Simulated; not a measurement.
# S7SeDy4Cu4, r2SCAN: a self-consistent calculation at fixed positions

Program: an electronic-structure code (development build), plane waves with its own PAW datasets. The cell is a crystal's, with a point defect. It was generated, and needn't be a real material.

## Input

Lengths are in Å, energies in eV and positions fractional. Keys for the starting density, mixing and convergence are left out.

```yaml
crystal:
  lattice:
    - [13.640639, -0.000321, 0.002431]
    - [-9.5e-05, 4.050564, -0.005097]
    - [0.001136, -0.008036, 6.369235]
  atoms:
    - { symbol: S, position: [0.288195, 0.237156, 0.238865] }
    - { symbol: S, position: [0.223829, 0.753371, 0.70187] }
    - { symbol: S, position: [0.803752, 0.281522, 0.293425] }
    - { symbol: S, position: [0.700947, 0.721518, 0.776829] }
    - { symbol: S, position: [0.458075, 0.251891, 0.748307] }
    - { symbol: S, position: [0.024921, 0.769723, 0.243307] }
    - { symbol: S, position: [0.950627, 0.257164, 0.715657] }
    - { symbol: Se, position: [0.530322, 0.772773, 0.217917] }
    - { symbol: Dy, position: [0.117163, 0.291265, 0.52161] }
    - { symbol: Dy, position: [0.36216, 0.720759, 0.987392] }
    - { symbol: Dy, position: [0.628213, 0.268586, 0.008717] }
    - { symbol: Dy, position: [0.867188, 0.758438, 0.483217] }
    - { symbol: Cu, position: [0.451966, 0.272975, 0.413208] }
    - { symbol: Cu, position: [0.052366, 0.709481, 0.864765] }
    - { symbol: Cu, position: [0.951107, 0.27593, 0.135092] }
    - { symbol: Cu, position: [0.557102, 0.739945, 0.640901] }
kpoints:
  mp_grid: { grid: [2, 5, 3], shift: [0.0, 0.0, 0.0] }
magnetization:
  spin_polarized: false
scf:
  occupations: { method: fermi_dirac }
  lower_state_search: standard
hamiltonian:
  pseudopotentials: { kind: paw }
  xc: r2scan
basis:
  ecutwfc: 500
```

## Result

- Free energy: -80819.5187 eV per cell, -5051.2199 eV per atom (its zero depends on the PAW datasets)
- Energy extrapolated to zero smearing: -80819.0068 eV per cell
- Valence electrons: 214
- k-points at the start of the run: 16
- Spin: not polarised

Electrons near each atom are the smooth valence density's integral over a sphere (radii in Å: S 1.32, Se 1.40, Dy 1.40, Cu 1.40). The spheres may overlap, only waves up to 11 Å⁻¹ are summed, and the values aren't ionic charges.

| Atom | Electrons |
|---|---|
| S 1 | 5.33 |
| S 2 | 5.38 |
| S 3 | 5.56 |
| S 4 | 5.50 |
| S 5 | 5.53 |
| S 6 | 5.48 |
| S 7 | 5.45 |
| Se 8 | 15.26 |
| Dy 9 | 17.78 |
| Dy 10 | 17.80 |
| Dy 11 | 17.83 |
| Dy 12 | 17.97 |
| Cu 13 | 18.56 |
| Cu 14 | 18.29 |
| Cu 15 | 18.59 |
| Cu 16 | 18.56 |

Long-wave Fourier components of the smooth valence density, as its integral over the cell times exp(-iG·r), in electrons:

| h k l | d, Å | Re | Im |
|---|---|---|---|
| 1 0 0 | 13.641 | -8.47 | 3.13 |
| 2 0 0 | 6.820 | 62.6 | -2.92 |
| 0 0 1 | 6.369 | -2.49 | -3.95 |
| 1 0 1 | 5.772 | 1.93 | 3.09 |
| 1 0 -1 | 5.770 | -11.5 | -4.57 |
| 2 0 1 | 4.656 | 25.9 | -11.1 |
| 2 0 -1 | 4.654 | -29.9 | 2.85 |
| 3 0 0 | 4.547 | -3.00 | 7.97 |
| 0 1 0 | 4.051 | -16.7 | 8.94 |
| 1 -1 0 | 3.883 | -3.02 | 12.8 |
| 1 1 0 | 3.883 | -5.05 | -6.25 |
| 3 0 1 | 3.701 | 77.7 | 14.0 |
| 3 0 -1 | 3.700 | 56.9 | -0.91 |
| 2 -1 0 | 3.483 | -3.33 | 0.55 |

This state isn't known to be the ground state.
